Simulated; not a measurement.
# Y2Pd4Si4, PBE: a self-consistent calculation at fixed positions

Program: an electronic-structure code (development build), plane waves with its own PAW datasets. The cell is strained, with displaced atoms. It was generated, and needn't be a real material.

## Input

Lengths are in Å, energies in eV and positions fractional. Keys for the starting density, mixing and convergence are left out.

```yaml
crystal:
  lattice:
    - [-1.912149, 5.929188, 4.557357]
    - [3.999716, -0.019776, 0.098387]
    - [1.872597, 2.149781, -4.791942]
  atoms:
    - { symbol: "Y", position: [0.016446, 0.967693, 0.005967] }
    - { symbol: "Y", position: [0.497773, 0.973804, 0.542863] }
    - { symbol: Pd, position: [0.377162, 0.277263, 0.868911] }
    - { symbol: Pd, position: [0.891659, 0.264809, 0.384062] }
    - { symbol: Pd, position: [0.114724, 0.764891, 0.598441] }
    - { symbol: Pd, position: [0.625573, 0.72884, 0.124571] }
    - { symbol: Si, position: [0.197506, 0.386229, 0.454284] }
    - { symbol: Si, position: [0.684751, 0.400578, 0.936312] }
    - { symbol: Si, position: [0.299148, 0.618604, 0.093562] }
    - { symbol: Si, position: [0.809453, 0.626453, 0.570562] }
kpoints:
  mp_grid: { grid: [3, 5, 4], shift: [0.5, 0.0, 0.5] }
magnetization:
  spin_polarized: false
scf:
  occupations: { method: fermi_dirac }
  lower_state_search: "off"
hamiltonian:
  pseudopotentials: { kind: paw }
  xc: pbe
basis:
  ecutwfc: 420
```

## Result

- Free energy: -38138.6668 eV per cell, -3813.8667 eV per atom (its zero depends on the PAW datasets)
- Energy extrapolated to zero smearing: -38138.6012 eV per cell
- Valence electrons: 110
- k-points at the start of the run: 30
- Spin: not polarised

Electrons near each atom are the smooth valence density's integral over a sphere (radii in Å: Y 1.40, Pd 1.40, Si 1.40). The spheres may overlap, only waves up to 11 Å⁻¹ are summed, and the values aren't ionic charges.

| Atom | Electrons |
|---|---|
| Y 1 | 9.01 |
| Y 2 | 9.01 |
| Pd 3 | 17.88 |
| Pd 4 | 17.84 |
| Pd 5 | 17.94 |
| Pd 6 | 17.83 |
| Si 7 | 4.50 |
| Si 8 | 4.28 |
| Si 9 | 3.87 |
| Si 10 | 4.06 |

Long-wave Fourier components of the smooth valence density, as its integral over the cell times exp(-iG·r), in electrons:

| h k l | d, Å | Re | Im |
|---|---|---|---|
| 1 0 0 | 7.282 | 1.69 | -1.59 |
| 0 0 1 | 5.143 | -2.65 | 0.94 |
| 1 0 -1 | 4.772 | -43.6 | 4.95 |
| 1 0 1 | 3.796 | 2.85 | -2.47 |
| 0 1 0 | 3.752 | 3.39 | 2.81 |
| 2 0 0 | 3.641 | 12.2 | -1.49 |
| 1 -1 -1 | 3.624 | 11.9 | -1.74 |
| 1 -1 0 | 3.575 | 4.27 | -2.08 |
| 0 1 1 | 3.498 | -0.31 | 2.38 |
| 2 0 -1 | 3.376 | -0.29 | -2.20 |
| 1 1 0 | 3.138 | 1.29 | -1.66 |
| 2 -1 -1 | 3.039 | -3.38 | -1.94 |
| 2 -1 0 | 2.850 | -31.0 | -3.51 |
| 1 1 1 | 2.828 | -30.4 | 0.81 |

This state isn't known to be the ground state.
